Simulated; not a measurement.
# NaScSe2, a composed functional: a self-consistent calculation at fixed positions

Program: an electronic-structure code (development build), plane waves with its own PAW datasets. The cell is a known structure type with other elements put in, at an estimated volume, with no exact symmetry. It was generated, and needn't be a real material.

## Input

Lengths are in Å, energies in eV and positions fractional. Keys for the starting density, mixing and convergence are left out.

```yaml
crystal:
  lattice:
    - [1.89164792, 3.3241851, -0.06097693]
    - [-1.93178785, 3.34736049, -0.0172766]
    - [-0.06358911, -2.30341939, 6.85005935]
  atoms:
    - { symbol: Na, position: [0.002815, 0.016507, 0.963944] }
    - { symbol: Sc, position: [0.560081, 0.504884, 0.507733] }
    - { symbol: Se, position: [0.2107, 0.244645, 0.706916] }
    - { symbol: Se, position: [0.751355, 0.811419, 0.262556] }
kpoints:
  mp_grid: { grid: [6, 6, 3], shift: [0.0, 0.0, 0.0] }
magnetization:
  spin_polarized: false
scf:
  occupations: { method: cold, width: 0.2211 }
  lower_state_search: "off"
hamiltonian:
  pseudopotentials: { kind: paw }
  xc: { exchange: { slater: 0.72, rpbe: 0.28 }, correlation: lyp }
basis:
  ecutwfc: 420
```

## Result

- Free energy: -14322.3341 eV per cell, -3580.5835 eV per atom (its zero depends on the PAW datasets)
- Energy extrapolated to zero smearing: -14322.3341 eV per cell
- Valence electrons: 52
- k-points at the start of the run: 56
- Spin: not polarised

Electrons near each atom are the smooth valence density's integral over a sphere (radii in Å: Na 1.40, Sc 1.40, Se 1.40). The spheres may overlap, only waves up to 11 Å⁻¹ are summed, and the values aren't ionic charges.

| Atom | Electrons |
|---|---|
| Na 1 | 8.35 |
| Sc 2 | 9.69 |
| Se 3 | 15.29 |
| Se 4 | 15.07 |

Long-wave Fourier components of the smooth valence density, as its integral over the cell times exp(-iG·r), in electrons:

| h k l | d, Å | Re | Im |
|---|---|---|---|
| 0 0 1 | 6.821 | -6.60 | 1.76 |
| 0 0 2 | 3.411 | -8.64 | -1.84 |
| 1 1 -1 | 3.304 | -3.60 | 0.65 |
| 0 1 0 | 3.295 | 4.85 | -1.40 |
| 1 0 0 | 3.241 | 3.58 | 2.68 |
| 1 0 -1 | 3.169 | -9.82 | -4.35 |
| 0 1 -1 | 3.163 | -8.80 | 4.01 |
| 1 1 0 | 3.149 | -8.52 | -2.24 |
| 1 1 -2 | 2.824 | 31.5 | -10.5 |
| 0 1 1 | 2.804 | 31.6 | -1.22 |
| 1 0 1 | 2.733 | 30.5 | 3.13 |
| 1 0 -2 | 2.609 | 4.59 | -1.54 |
| 0 1 -2 | 2.575 | 2.39 | -4.64 |
| 1 1 1 | 2.556 | 10.8 | 3.41 |

This state isn't known to be the ground state.
